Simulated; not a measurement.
# V5Ge4, r2SCAN: a self-consistent calculation at fixed positions

Program: an electronic-structure code (development build), plane waves with its own PAW datasets. The cell is a known structure type with other elements put in, at an estimated volume. It was generated, and needn't be a real material.

## Input

Lengths are in Å, energies in eV and positions fractional. Keys for the starting density, mixing and convergence are left out.

```yaml
crystal:
  lattice:
    - [0.0, 0.0, 3.113353]
    - [4.497861, -4.497861, 1.556676]
    - [4.497861, 4.497861, -1.556676]
  atoms:
    - { symbol: V, position: [0.0, 0.0, 0.0] }
    - { symbol: V, position: [0.31212, 0.05866, 0.6829] }
    - { symbol: V, position: [0.37078, 0.3171, 0.05866] }
    - { symbol: V, position: [0.68788, 0.94134, 0.3171] }
    - { symbol: V, position: [0.62922, 0.6829, 0.94134] }
    - { symbol: Ge, position: [0.05161, 0.24427, 0.34749] }
    - { symbol: Ge, position: [0.29588, 0.65251, 0.24427] }
    - { symbol: Ge, position: [0.94839, 0.75573, 0.65251] }
    - { symbol: Ge, position: [0.70412, 0.34749, 0.75573] }
kpoints:
  mp_grid: { grid: [6, 3, 3], shift: [0.0, 0.5, 0.5] }
magnetization:
  spin_polarized: false
scf:
  occupations: { method: fermi_dirac }
  lower_state_search: "off"
hamiltonian:
  pseudopotentials: { kind: paw }
  xc: r2scan
basis:
  ecutwfc: 500
```

## Result

- Free energy: -31797.6252 eV per cell, -3533.0695 eV per atom (its zero depends on the PAW datasets)
- Energy extrapolated to zero smearing: -31797.5026 eV per cell
- Valence electrons: 121
- k-points at the start of the run: 28
- Spin: not polarised

Electrons near each atom are the smooth valence density's integral over a sphere (radii in Å: V 1.40, Ge 1.40). The spheres may overlap, only waves up to 11 Å⁻¹ are summed, and the values aren't ionic charges.

| Atom | Electrons |
|---|---|
| V 1 | 12.71 |
| V 2 | 12.67 |
| V 3 | 12.67 |
| V 4 | 12.67 |
| V 5 | 12.67 |
| Ge 6 | 13.43 |
| Ge 7 | 13.44 |
| Ge 8 | 13.43 |
| Ge 9 | 13.44 |

Long-wave Fourier components of the smooth valence density, as its integral over the cell times exp(-iG·r), in electrons:

| h k l | d, Å | Re | Im |
|---|---|---|---|
| 0 0 1 | 6.361 | 10.1 | 0.00 |
| 0 1 0 | 6.361 | 10.1 | 0.00 |
| 0 1 1 | 4.498 | -6.48 | 0.00 |
| 0 1 -1 | 4.498 | -6.48 | 0.00 |
| 0 0 2 | 3.180 | -16.8 | 0.00 |
| 0 2 0 | 3.180 | -16.8 | 0.00 |
| 1 0 0 | 2.942 | 3.28 | 0.00 |
| 1 0 -1 | 2.942 | 3.28 | 0.00 |
| 1 1 0 | 2.942 | 3.28 | 0.00 |
| 1 1 -1 | 2.942 | 3.28 | 0.00 |
| 0 1 2 | 2.845 | 8.40 | 0.00 |
| 0 1 -2 | 2.845 | -0.77 | 0.00 |
| 0 2 -1 | 2.845 | 8.40 | 0.00 |
| 0 2 1 | 2.845 | -0.77 | 0.00 |

This state isn't known to be the ground state.
